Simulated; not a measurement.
# RhSc, PBE: a self-consistent calculation at fixed positions

Program: an electronic-structure code (development build), plane waves with its own PAW datasets. The cell is a known structure type with other elements put in, at an estimated volume. It was generated, and needn't be a real material.

## Input

Lengths are in Å, energies in eV and positions fractional. Keys for the starting density, mixing and convergence are left out.

```yaml
crystal:
  lattice:
    - [3.213522, 0.0, 0.0]
    - [0.0, 3.213522, 0.0]
    - [0.0, 0.0, 3.213522]
  atoms:
    - { symbol: Rh, position: [0.5, 0.5, 0.5] }
    - { symbol: Sc, position: [0.0, 0.0, 0.0] }
kpoints:
  mp_grid: { grid: [6, 6, 6], shift: [0.5, 0.5, 0.5] }
magnetization:
  spin_polarized: false
scf:
  occupations: { method: fermi_dirac }
  lower_state_search: "off"
hamiltonian:
  pseudopotentials: { kind: paw }
  xc: pbe
basis:
  ecutwfc: 420
```

## Result

- Free energy: -8540.7836 eV per cell, -4270.3918 eV per atom (its zero depends on the PAW datasets)
- Energy extrapolated to zero smearing: -8540.7786 eV per cell
- Valence electrons: 28
- k-points at the start of the run: 10
- Spin: not polarised

Electrons near each atom are the smooth valence density's integral over a sphere (radii in Å: Rh 1.40, Sc 1.40). The spheres may overlap, only waves up to 11 Å⁻¹ are summed, and the values aren't ionic charges.

| Atom | Electrons |
|---|---|
| Rh 1 | 16.30 |
| Sc 2 | 9.75 |

Long-wave Fourier components of the smooth valence density, as its integral over the cell times exp(-iG·r), in electrons:

| h k l | d, Å | Re | Im |
|---|---|---|---|
| 0 0 1 | 3.213 | -4.65 | 0.00 |
| 0 1 0 | 3.213 | -4.65 | 0.00 |
| 1 0 0 | 3.213 | -4.65 | 0.00 |
| 0 1 1 | 2.272 | 12.7 | 0.00 |
| 0 1 -1 | 2.272 | 12.7 | 0.00 |
| 1 0 1 | 2.272 | 12.7 | 0.00 |
| 1 0 -1 | 2.272 | 12.7 | 0.00 |
| 1 1 0 | 2.272 | 12.7 | 0.00 |
| 1 -1 0 | 2.272 | 12.7 | 0.00 |
| 1 1 1 | 1.855 | -2.18 | 0.00 |
| 1 1 -1 | 1.855 | -2.18 | 0.00 |
| 1 -1 1 | 1.855 | -2.18 | 0.00 |
| 1 -1 -1 | 1.855 | -2.18 | 0.00 |
| 0 0 2 | 1.607 | 7.19 | 0.00 |

This state isn't known to be the ground state.
